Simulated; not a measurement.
# Li4B2O7Al, r2SCAN: a self-consistent calculation at fixed positions

Program: an electronic-structure code (development build), plane waves with its own PAW datasets. The cell is a crystal's, with a point defect. It was generated, and needn't be a real material.

## Input

Lengths are in Å, energies in eV and positions fractional. Keys for the starting density, mixing and convergence are left out.

```yaml
crystal:
  lattice:
    - [-2.881227, 0.16857, 4.867657]
    - [2.616257, 0.116408, 4.710161]
    - [2.697655, 5.427464, 0.08715]
  atoms:
    - { symbol: Li, position: [0.476091, 0.485062, 0.25051] }
    - { symbol: Li, position: [0.75648, 0.789624, 0.240134] }
    - { symbol: Li, position: [0.507807, 0.522567, 0.746168] }
    - { symbol: Li, position: [0.231813, 0.227046, 0.749459] }
    - { symbol: B, position: [0.119045, 0.134222, 0.247977] }
    - { symbol: B, position: [0.859521, 0.877367, 0.744759] }
    - { symbol: O, position: [0.303869, 0.15766, 0.084968] }
    - { symbol: O, position: [0.143885, 0.326403, 0.394585] }
    - { symbol: O, position: [0.270042, 0.766815, 0.413812] }
    - { symbol: O, position: [0.766723, 0.265602, 0.092519] }
    - { symbol: O, position: [0.694389, 0.851345, 0.908539] }
    - { symbol: O, position: [0.851209, 0.683421, 0.584331] }
    - { symbol: Al, position: [0.743278, 0.236832, 0.599872] }
    - { symbol: O, position: [0.233211, 0.737914, 0.90286] }
kpoints:
  mp_grid: { grid: [4, 4, 4], shift: [0.0, 0.5, 0.5] }
magnetization:
  spin_polarized: false
scf:
  occupations: { method: fermi_dirac }
  lower_state_search: "off"
hamiltonian:
  pseudopotentials: { kind: paw }
  xc: r2scan
basis:
  ecutwfc: 500
```

## Result

- Free energy: -5646.5007 eV per cell, -403.3215 eV per atom (its zero depends on the PAW datasets)
- Energy extrapolated to zero smearing: -5646.3644 eV per cell
- Valence electrons: 63
- k-points at the start of the run: 32
- Spin: not polarised

Electrons near each atom are the smooth valence density's integral over a sphere (radii in Å: Li 1.40, B 1.15, O 0.95, Al 1.40). The spheres may overlap, only waves up to 11 Å⁻¹ are summed, and the values aren't ionic charges.

| Atom | Electrons |
|---|---|
| Li 1 | 3.41 |
| Li 2 | 3.49 |
| Li 3 | 3.68 |
| Li 4 | 3.41 |
| B 5 | 3.51 |
| B 6 | 3.68 |
| O 7 | 5.56 |
| O 8 | 5.61 |
| O 9 | 5.61 |
| O 10 | 5.54 |
| O 11 | 5.61 |
| O 12 | 5.58 |
| Al 13 | 2.34 |
| O 14 | 5.49 |

Long-wave Fourier components of the smooth valence density, as its integral over the cell times exp(-iG·r), in electrons:

| h k l | d, Å | Re | Im |
|---|---|---|---|
| 0 0 1 | 5.446 | 3.48 | -2.15 |
| 1 1 0 | 4.777 | -4.02 | -0.41 |
| 1 0 0 | 4.529 | 1.77 | -4.02 |
| 1 0 -1 | 4.380 | -0.59 | 3.44 |
| 0 1 1 | 4.300 | -3.61 | -3.88 |
| 0 1 0 | 4.254 | 0.34 | 4.32 |
| 1 1 1 | 3.702 | -2.20 | -0.84 |
| 1 1 -1 | 3.490 | 8.08 | 2.22 |
| 1 0 1 | 2.977 | -9.90 | 3.14 |
| 0 1 2 | 2.883 | -8.95 | 2.41 |
| 1 0 -2 | 2.852 | -8.94 | -0.97 |
| 0 1 -1 | 2.841 | 15.0 | -4.67 |
| 2 1 0 | 2.775 | -11.1 | -3.96 |
| 1 -1 -1 | 2.745 | -3.04 | -2.13 |

This state isn't known to be the ground state.
